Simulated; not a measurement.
# Os2Sb4Ba2, a composed functional: a self-consistent calculation at fixed positions

Program: an electronic-structure code (development build), plane waves with its own PAW datasets. The cell is a known structure type with other elements put in, at an estimated volume. It was generated, and needn't be a real material.

## Input

Lengths are in Å, energies in eV and positions fractional. Keys for the starting density, mixing and convergence are left out.

```yaml
crystal:
  lattice:
    - [0.0, 4.485965, 0.0]
    - [4.485965, 0.0, 0.0]
    - [2.242983, 2.242983, -12.051699]
  atoms:
    - { symbol: Os, position: [0.75, 0.25, 0.5] }
    - { symbol: Os, position: [0.25, 0.75, 0.5] }
    - { symbol: Sb, position: [0.5, 0.0, 0.0] }
    - { symbol: Sb, position: [0.0, 0.5, 0.0] }
    - { symbol: Sb, position: [0.3179, 0.3179, 0.3642] }
    - { symbol: Sb, position: [0.6821, 0.6821, 0.6358] }
    - { symbol: Ba, position: [0.1123, 0.1123, 0.7754] }
    - { symbol: Ba, position: [0.8877, 0.8877, 0.2246] }
kpoints:
  mp_grid: { grid: [4, 4, 2], shift: [0.0, 0.0, 0.0] }
magnetization:
  spin_polarized: false
scf:
  occupations: { method: fermi_dirac, width: 0.0964 }
  lower_state_search: "off"
hamiltonian:
  pseudopotentials: { kind: paw }
  xc:
    exchange: { pbe: { weight: 1.0, kappa: 0.587, mu: 0.1522 } }
    correlation: { pbe: { weight: 1.0, beta: 0.0368 } }
basis:
  ecutwfc: 420
```

## Result

- Free energy: -60139.3986 eV per cell, -7517.4248 eV per atom (its zero depends on the PAW datasets)
- Energy extrapolated to zero smearing: -60139.3350 eV per cell
- Valence electrons: 112
- k-points at the start of the run: 14
- Spin: not polarised

Electrons near each atom are the smooth valence density's integral over a sphere (radii in Å: Os 1.40, Sb 1.40, Ba 1.40). The spheres may overlap, only waves up to 11 Å⁻¹ are summed, and the values aren't ionic charges.

| Atom | Electrons |
|---|---|
| Os 1 | 14.56 |
| Os 2 | 14.56 |
| Sb 3 | 13.08 |
| Sb 4 | 13.08 |
| Sb 5 | 13.22 |
| Sb 6 | 13.22 |
| Ba 7 | 7.37 |
| Ba 8 | 7.37 |

Long-wave Fourier components of the smooth valence density, as its integral over the cell times exp(-iG·r), in electrons:

| h k l | d, Å | Re | Im |
|---|---|---|---|
| 0 0 1 | 12.052 | -18.0 | 0.00 |
| 0 0 2 | 6.026 | 36.1 | 0.00 |
| 0 1 0 | 4.410 | -0.68 | 0.00 |
| 0 1 1 | 4.410 | -0.68 | 0.00 |
| 1 0 0 | 4.410 | -0.68 | 0.00 |
| 1 0 1 | 4.410 | -0.68 | 0.00 |
| 0 0 3 | 4.017 | 11.9 | 0.00 |
| 0 1 2 | 3.917 | 15.3 | 0.00 |
| 0 1 -1 | 3.917 | 15.3 | 0.00 |
| 1 0 2 | 3.917 | 15.3 | 0.00 |
| 1 0 -1 | 3.917 | 15.3 | 0.00 |
| 0 1 3 | 3.284 | -23.3 | 0.00 |
| 1 0 3 | 3.284 | -23.3 | 0.00 |
| 0 1 -2 | 3.284 | -23.3 | 0.00 |

This state isn't known to be the ground state.
